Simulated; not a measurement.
# Ni4ZrZnMn2Sn2Ho2, r2SCAN: a self-consistent calculation at fixed positions

Program: an electronic-structure code (development build), plane waves with its own PAW datasets. The cell is a stack of two films. It was generated, and needn't be a real material.

## Input

Lengths are in Å, energies in eV and positions fractional. Keys for the starting density, mixing and convergence are left out.

```yaml
crystal:
  lattice:
    - [4.671306, 0.002951, -0.003157]
    - [-0.002951, -4.62956, 0.022876]
    - [-0.007434, -0.053869, 10.916621]
  atoms:
    - { symbol: Ni, position: [0.169871, 0.203378, 0.126877] }
    - { symbol: Ni, position: [0.189094, 0.673011, 0.135529] }
    - { symbol: Ni, position: [0.971822, 0.481236, 0.284756] }
    - { symbol: Ni, position: [0.45193, 0.426341, 0.291572] }
    - { symbol: Zr, position: [0.683055, 0.476961, 0.058475] }
    - { symbol: Zn, position: [0.727229, 0.967027, 0.202759] }
    - { symbol: Mn, position: [0.867258, 0.390825, 0.665366] }
    - { symbol: Mn, position: [0.378127, 0.883891, 0.678956] }
    - { symbol: Sn, position: [0.381214, 0.366565, 0.493046] }
    - { symbol: Sn, position: [0.877464, 0.886738, 0.85227] }
    - { symbol: Ho, position: [0.362512, 0.385678, 0.787496] }
    - { symbol: Ho, position: [0.876923, 0.893597, 0.567341] }
kpoints:
  mp_grid: { grid: [4, 4, 2], shift: [0.0, 0.5, 0.0] }
magnetization:
  spin_polarized: false
scf:
  occupations: { method: fermi_dirac }
  lower_state_search: standard
hamiltonian:
  pseudopotentials: { kind: paw }
  xc: r2scan
basis:
  ecutwfc: 500
```

## Result

- Free energy: -73437.3490 eV per cell, -6119.7791 eV per atom (its zero depends on the PAW datasets)
- Energy extrapolated to zero smearing: -73436.8594 eV per cell
- Valence electrons: 196
- k-points at the start of the run: 16
- Spin: not polarised

Electrons near each atom are the smooth valence density's integral over a sphere (radii in Å: Ni 1.38, Zr 1.40, Zn 1.40, Mn 1.40, Sn 1.40, Ho 1.40). The spheres may overlap, only waves up to 11 Å⁻¹ are summed, and the values aren't ionic charges.

| Atom | Electrons |
|---|---|
| Ni 1 | 17.81 |
| Ni 2 | 18.04 |
| Ni 3 | 17.84 |
| Ni 4 | 17.97 |
| Zr 5 | 9.98 |
| Zn 6 | 11.26 |
| Mn 7 | 14.58 |
| Mn 8 | 14.57 |
| Sn 9 | 12.36 |
| Sn 10 | 12.22 |
| Ho 11 | 19.16 |
| Ho 12 | 19.21 |

Long-wave Fourier components of the smooth valence density, as its integral over the cell times exp(-iG·r), in electrons:

| h k l | d, Å | Re | Im |
|---|---|---|---|
| 0 0 1 | 10.916 | -3.24 | -11.5 |
| 0 0 2 | 5.458 | -44.3 | -45.0 |
| 1 0 0 | 4.671 | 9.41 | -13.0 |
| 0 1 0 | 4.629 | -30.2 | -10.4 |
| 1 0 -1 | 4.297 | 14.0 | -3.67 |
| 1 0 1 | 4.293 | -4.50 | -19.4 |
| 0 1 1 | 4.277 | -8.86 | 25.3 |
| 0 1 -1 | 4.247 | 6.09 | -23.5 |
| 0 0 3 | 3.639 | -17.3 | 6.04 |
| 1 0 -2 | 3.551 | 12.9 | 28.3 |
| 0 1 2 | 3.548 | 30.5 | -8.43 |
| 1 0 2 | 3.547 | -1.39 | -7.23 |
| 0 1 -2 | 3.513 | 12.5 | 25.7 |
| 1 -1 0 | 3.290 | 26.0 | 5.16 |

This state isn't known to be the ground state.
